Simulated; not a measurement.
# TbV2Si2, PBEsol: a self-consistent calculation at fixed positions

Program: an electronic-structure code (development build), plane waves with its own PAW datasets. The cell is a known structure type with other elements put in, at an estimated volume. It was generated, and needn't be a real material.

## Input

Lengths are in Å, energies in eV and positions fractional. Keys for the starting density, mixing and convergence are left out.

```yaml
crystal:
  lattice:
    - [0.0, 4.07189533, 0.0]
    - [4.07189533, 0.0, 0.0]
    - [2.03594817, 2.03594817, -4.91574212]
  atoms:
    - { symbol: Tb, position: [0.0, 0.0, 0.0] }
    - { symbol: V, position: [0.75, 0.25, 0.5] }
    - { symbol: V, position: [0.25, 0.75, 0.5] }
    - { symbol: Si, position: [0.372, 0.372, 0.256] }
    - { symbol: Si, position: [0.628, 0.628, 0.744] }
kpoints:
  mp_grid: { grid: [5, 5, 4], shift: [0.5, 0.5, 0.5] }
magnetization:
  spin_polarized: false
scf:
  occupations: { method: fermi_dirac }
  lower_state_search: "off"
hamiltonian:
  pseudopotentials: { kind: paw }
  xc: pbesol
basis:
  ecutwfc: 420
```

## Result

- Free energy: -16847.8711 eV per cell, -3369.5742 eV per atom (its zero depends on the PAW datasets)
- Energy extrapolated to zero smearing: -16847.4392 eV per cell
- Valence electrons: 53
- k-points at the start of the run: 30
- Spin: not polarised

Electrons near each atom are the smooth valence density's integral over a sphere (radii in Å: Tb 1.40, V 1.40, Si 1.40). The spheres may overlap, only waves up to 11 Å⁻¹ are summed, and the values aren't ionic charges.

| Atom | Electrons |
|---|---|
| Tb 1 | 16.89 |
| V 2 | 12.57 |
| V 3 | 12.57 |
| Si 4 | 3.88 |
| Si 5 | 3.88 |

Long-wave Fourier components of the smooth valence density, as its integral over the cell times exp(-iG·r), in electrons:

| h k l | d, Å | Re | Im |
|---|---|---|---|
| 0 0 1 | 4.916 | -6.56 | 0.00 |
| 0 1 0 | 3.762 | 11.0 | 0.00 |
| 0 1 1 | 3.762 | 11.0 | 0.00 |
| 1 0 0 | 3.762 | 11.0 | 0.00 |
| 1 0 1 | 3.762 | 11.0 | 0.00 |
| 1 1 1 | 2.879 | -2.96 | 0.00 |
| 1 -1 0 | 2.879 | -2.96 | 0.00 |
| 0 1 -1 | 2.553 | 11.1 | 0.00 |
| 1 0 -1 | 2.553 | 11.1 | 0.00 |
| 0 1 2 | 2.553 | 11.1 | 0.00 |
| 1 0 2 | 2.553 | 11.1 | 0.00 |
| 1 1 0 | 2.485 | 24.0 | 0.00 |
| 1 1 2 | 2.485 | 24.0 | 0.00 |
| 1 -1 1 | 2.485 | 24.0 | 0.00 |

This state isn't known to be the ground state.
